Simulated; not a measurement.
# Ni2SnMn, PBE: a self-consistent calculation at fixed positions

Program: an electronic-structure code (development build), plane waves with its own PAW datasets. The cell is strained, with displaced atoms. It was generated, and needn't be a real material.

## Input

Lengths are in Å, energies in eV and positions fractional. Keys for the starting density, mixing and convergence are left out.

```yaml
crystal:
  lattice:
    - [0.024204, 3.04416, 3.0351]
    - [3.039088, 0.015683, 3.043621]
    - [3.046497, 3.06009, 0.008274]
  atoms:
    - { symbol: Ni, position: [0.250382, 0.247327, 0.257056] }
    - { symbol: Ni, position: [0.74642, 0.768887, 0.741451] }
    - { symbol: Sn, position: [0.496258, 0.488067, 0.524894] }
    - { symbol: Mn, position: [0.001834, 0.991582, 0.006929] }
kpoints:
  mp_grid: { grid: [5, 5, 5], shift: [0.5, 0.5, 0.0] }
magnetization:
  spin_polarized: false
scf:
  occupations: { method: fermi_dirac }
  lower_state_search: "off"
hamiltonian:
  pseudopotentials: { kind: paw }
  xc: pbe
basis:
  ecutwfc: 420
```

## Result

- Free energy: -21601.7400 eV per cell, -5400.4350 eV per atom (its zero depends on the PAW datasets)
- Energy extrapolated to zero smearing: -21601.5923 eV per cell
- Valence electrons: 65
- k-points at the start of the run: 63
- Spin: not polarised

Electrons near each atom are the smooth valence density's integral over a sphere (radii in Å: Ni 1.38, Sn 1.40, Mn 1.40). The spheres may overlap, only waves up to 11 Å⁻¹ are summed, and the values aren't ionic charges.

| Atom | Electrons |
|---|---|
| Ni 1 | 17.73 |
| Ni 2 | 17.74 |
| Sn 3 | 12.54 |
| Mn 4 | 14.49 |

Long-wave Fourier components of the smooth valence density, as its integral over the cell times exp(-iG·r), in electrons:

| h k l | d, Å | Re | Im |
|---|---|---|---|
| 1 1 1 | 3.525 | 1.97 | 0.52 |
| 0 0 1 | 3.512 | 0.82 | 0.94 |
| 0 1 0 | 3.501 | 4.14 | -0.19 |
| 1 0 0 | 3.488 | 1.79 | -0.35 |
| 1 0 1 | 3.044 | -8.76 | -2.09 |
| 1 1 0 | 3.035 | -8.71 | 2.38 |
| 0 1 1 | 3.030 | -8.72 | 0.70 |
| 1 1 2 | 2.159 | 35.9 | -2.28 |
| 1 2 1 | 2.151 | 35.8 | -1.43 |
| 0 1 -1 | 2.150 | 35.5 | 0.85 |
| 2 1 1 | 2.149 | 35.9 | -0.89 |
| 1 0 -1 | 2.139 | 35.6 | 1.38 |
| 1 -1 0 | 2.137 | 35.6 | 0.54 |
| 2 1 2 | 1.841 | 1.18 | 0.52 |

This state isn't known to be the ground state.
